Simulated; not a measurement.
# CBe2, a composed functional: a self-consistent calculation at fixed positions

Program: an electronic-structure code (development build), plane waves with its own PAW datasets. The cell is a crystal's, with a point defect. It was generated, and needn't be a real material.

## Input

Lengths are in Å, energies in eV and positions fractional. Keys for the starting density, mixing and convergence are left out.

```yaml
crystal:
  lattice:
    - [-0.074389, 2.151701, 2.187909]
    - [2.331823, -0.044824, 2.158344]
    - [2.253787, 2.0441, 0.033212]
  atoms:
    - { symbol: C, position: [0.270287, 0.256335, 0.224102] }
    - { symbol: Be, position: [0.774543, 0.743857, 0.740108] }
    - { symbol: Be, position: [0.001831, 0.015826, 0.9948] }
kpoints:
  mp_grid: { grid: [7, 7, 7], shift: [0.5, 0.5, 0.0] }
magnetization:
  spin_polarized: false
scf:
  occupations: { method: fermi_dirac }
  lower_state_search: "off"
hamiltonian:
  pseudopotentials: { kind: paw }
  xc:
    exchange: { pbe: { weight: 1.0, kappa: 0.825, mu: 0.1647 } }
    correlation: { pbe: { weight: 1.0, beta: 0.0864 } }
basis:
  ecutwfc: 420
```

## Result

- Free energy: -427.5281 eV per cell, -142.5094 eV per atom (its zero depends on the PAW datasets)
- Energy extrapolated to zero smearing: -427.5269 eV per cell
- Valence electrons: 8
- k-points at the start of the run: 172
- Spin: not polarised

Electrons near each atom are the smooth valence density's integral over a sphere (radii in Å: C 1.06, Be 1.31). The spheres may overlap, only waves up to 11 Å⁻¹ are summed, and the values aren't ionic charges.

| Atom | Electrons |
|---|---|
| C 1 | 3.82 |
| Be 2 | 2.53 |
| Be 3 | 3.32 |

Long-wave Fourier components of the smooth valence density, as its integral over the cell times exp(-iG·r), in electrons:

| h k l | d, Å | Re | Im |
|---|---|---|---|
| 1 0 0 | 2.618 | 0.27 | -1.67 |
| 0 1 0 | 2.567 | 0.32 | -1.69 |
| 1 1 1 | 2.506 | 0.37 | 1.55 |
| 0 0 1 | 2.452 | 0.62 | -1.50 |
| 0 1 1 | 2.326 | -1.56 | -0.27 |
| 1 1 0 | 2.156 | -1.28 | 0.22 |
| 1 0 1 | 2.116 | -1.23 | -0.03 |
| 1 -1 0 | 1.621 | 0.49 | -0.05 |
| 1 2 1 | 1.584 | 0.40 | -0.01 |
| 1 0 -1 | 1.579 | 0.38 | -0.13 |
| 2 1 1 | 1.533 | 0.29 | -0.04 |
| 1 1 2 | 1.514 | 0.27 | 0.07 |
| 0 1 -1 | 1.488 | 0.22 | -0.06 |
| 1 -1 -1 | 1.411 | -0.02 | 0.33 |

This state isn't known to be the ground state.
